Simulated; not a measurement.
# Pr5SAgO2, PBE: a self-consistent calculation at fixed positions

Program: an electronic-structure code (development build), plane waves with its own PAW datasets. The cell is a known structure type with other elements put in, then strained and with its atoms displaced. It was generated, and needn't be a real material.

## Input

Lengths are in Å, energies in eV and positions fractional. Keys for the starting density, mixing and convergence are left out.

```yaml
crystal:
  lattice:
    - [4.969208, -0.081177, 0.209178]
    - [-0.081177, 4.870452, -0.036358]
    - [0.366494, -0.063703, 8.831689]
  atoms:
    - { symbol: Pr, position: [0.028758, 0.981428, 0.503107] }
    - { symbol: S, position: [0.489368, 0.517193, 0.480451] }
    - { symbol: Pr, position: [0.987087, 0.484661, 0.262748] }
    - { symbol: Pr, position: [0.483018, 0.967185, 0.246587] }
    - { symbol: Pr, position: [0.958633, 0.504637, 0.746271] }
    - { symbol: Pr, position: [0.478296, 0.000165, 0.735838] }
    - { symbol: Ag, position: [0.991541, 0.999848, 0.990072] }
    - { symbol: O, position: [0.958328, 0.005775, 0.211408] }
    - { symbol: O, position: [0.006325, 0.000539, 0.78011] }
kpoints:
  mp_grid: { grid: [4, 4, 2], shift: [0.0, 0.5, 0.0] }
magnetization:
  spin_polarized: false
scf:
  occupations: { method: cold, width: 0.1073 }
  lower_state_search: "off"
hamiltonian:
  pseudopotentials: { kind: paw }
  xc: pbe
basis:
  ecutwfc: 420
```

## Result

- Free energy: -44300.9536 eV per cell, -4922.3282 eV per atom (its zero depends on the PAW datasets)
- Energy extrapolated to zero smearing: -44300.9120 eV per cell
- Valence electrons: 102
- k-points at the start of the run: 16
- Spin: not polarised

Electrons near each atom are the smooth valence density's integral over a sphere (radii in Å: Pr 1.40, S 1.32, Ag 1.40, O 0.95). The spheres may overlap, only waves up to 11 Å⁻¹ are summed, and the values aren't ionic charges.

| Atom | Electrons |
|---|---|
| Pr 1 | 10.73 |
| S 2 | 5.18 |
| Pr 3 | 10.55 |
| Pr 4 | 10.55 |
| Pr 5 | 10.55 |
| Pr 6 | 10.57 |
| Ag 7 | 18.63 |
| O 8 | 5.71 |
| O 9 | 5.78 |

Long-wave Fourier components of the smooth valence density, as its integral over the cell times exp(-iG·r), in electrons:

| h k l | d, Å | Re | Im |
|---|---|---|---|
| 0 0 1 | 8.808 | 1.39 | 0.74 |
| 1 0 0 | 4.954 | 31.1 | 0.90 |
| 0 1 0 | 4.868 | 31.2 | 2.63 |
| 1 0 1 | 4.480 | 13.1 | 4.62 |
| 0 0 2 | 4.404 | -15.1 | 1.22 |
| 0 1 -1 | 4.284 | 12.8 | -3.11 |
| 0 1 1 | 4.238 | 13.8 | 0.38 |
| 1 0 -1 | 4.173 | 12.5 | 1.16 |
| 1 -1 0 | 3.530 | 6.11 | -1.65 |
| 1 0 2 | 3.436 | 9.12 | 0.21 |
| 1 1 0 | 3.418 | 7.15 | -4.62 |
| 1 -1 1 | 3.356 | 12.4 | 3.71 |
| 0 1 -2 | 3.287 | 8.18 | 2.21 |
| 0 1 2 | 3.246 | 8.10 | -1.51 |

This state isn't known to be the ground state.
